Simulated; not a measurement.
# Rh4Tl4, r2SCAN: a self-consistent calculation at fixed positions

Program: an electronic-structure code (development build), plane waves with its own PAW datasets. The cell is a known structure type with other elements put in, then strained and with its atoms displaced. It was generated, and needn't be a real material.

## Input

Lengths are in Å, energies in eV and positions fractional. Keys for the starting density, mixing and convergence are left out.

```yaml
crystal:
  lattice:
    - [5.954186, 0.019016, -0.003967]
    - [0.012298, 3.891199, -0.006049]
    - [-0.004201, -0.009905, 6.372788]
  atoms:
    - { symbol: Rh, position: [0.997573, 0.263728, 0.226682] }
    - { symbol: Rh, position: [0.488616, 0.741928, 0.680526] }
    - { symbol: Rh, position: [0.500746, 0.229604, 0.301717] }
    - { symbol: Rh, position: [0.005017, 0.775066, 0.775378] }
    - { symbol: Tl, position: [0.193538, 0.287426, 0.606843] }
    - { symbol: Tl, position: [0.305287, 0.730332, 0.08116] }
    - { symbol: Tl, position: [0.675329, 0.225066, 0.906478] }
    - { symbol: Tl, position: [0.790632, 0.741289, 0.405248] }
kpoints:
  mp_grid: { grid: [3, 5, 3], shift: [0.5, 0.0, 0.5] }
magnetization:
  spin_polarized: false
scf:
  occupations: { method: fermi_dirac }
  lower_state_search: "off"
hamiltonian:
  pseudopotentials: { kind: paw }
  xc: r2scan
basis:
  ecutwfc: 500
```

## Result

- Free energy: -71492.9395 eV per cell, -8936.6174 eV per atom (its zero depends on the PAW datasets)
- Energy extrapolated to zero smearing: -71492.8749 eV per cell
- Valence electrons: 120
- k-points at the start of the run: 23
- Spin: not polarised

Electrons near each atom are the smooth valence density's integral over a sphere (radii in Å: Rh 1.40, Tl 1.40). The spheres may overlap, only waves up to 11 Å⁻¹ are summed, and the values aren't ionic charges.

| Atom | Electrons |
|---|---|
| Rh 1 | 16.35 |
| Rh 2 | 16.48 |
| Rh 3 | 16.39 |
| Rh 4 | 16.47 |
| Tl 5 | 11.72 |
| Tl 6 | 11.52 |
| Tl 7 | 11.49 |
| Tl 8 | 11.69 |

Long-wave Fourier components of the smooth valence density, as its integral over the cell times exp(-iG·r), in electrons:

| h k l | d, Å | Re | Im |
|---|---|---|---|
| 0 0 1 | 6.373 | -5.64 | 0.74 |
| 1 0 0 | 5.954 | -2.05 | -1.45 |
| 1 0 -1 | 4.354 | 0.14 | -1.47 |
| 1 0 1 | 4.348 | 6.52 | -0.54 |
| 0 1 0 | 3.891 | -0.33 | 0.27 |
| 0 1 -1 | 3.326 | 29.4 | -2.38 |
| 0 1 1 | 3.316 | -25.7 | -0.15 |
| 1 1 0 | 3.267 | -0.05 | 3.16 |
| 1 -1 0 | 3.248 | -1.96 | 3.09 |
| 0 0 2 | 3.186 | -26.8 | -1.38 |
| 2 0 0 | 2.977 | 22.1 | -1.22 |
| 1 1 -1 | 2.911 | 23.7 | -1.78 |
| 1 1 1 | 2.903 | 17.9 | 7.12 |
| 1 -1 1 | 2.896 | -19.0 | 1.22 |

This state isn't known to be the ground state.
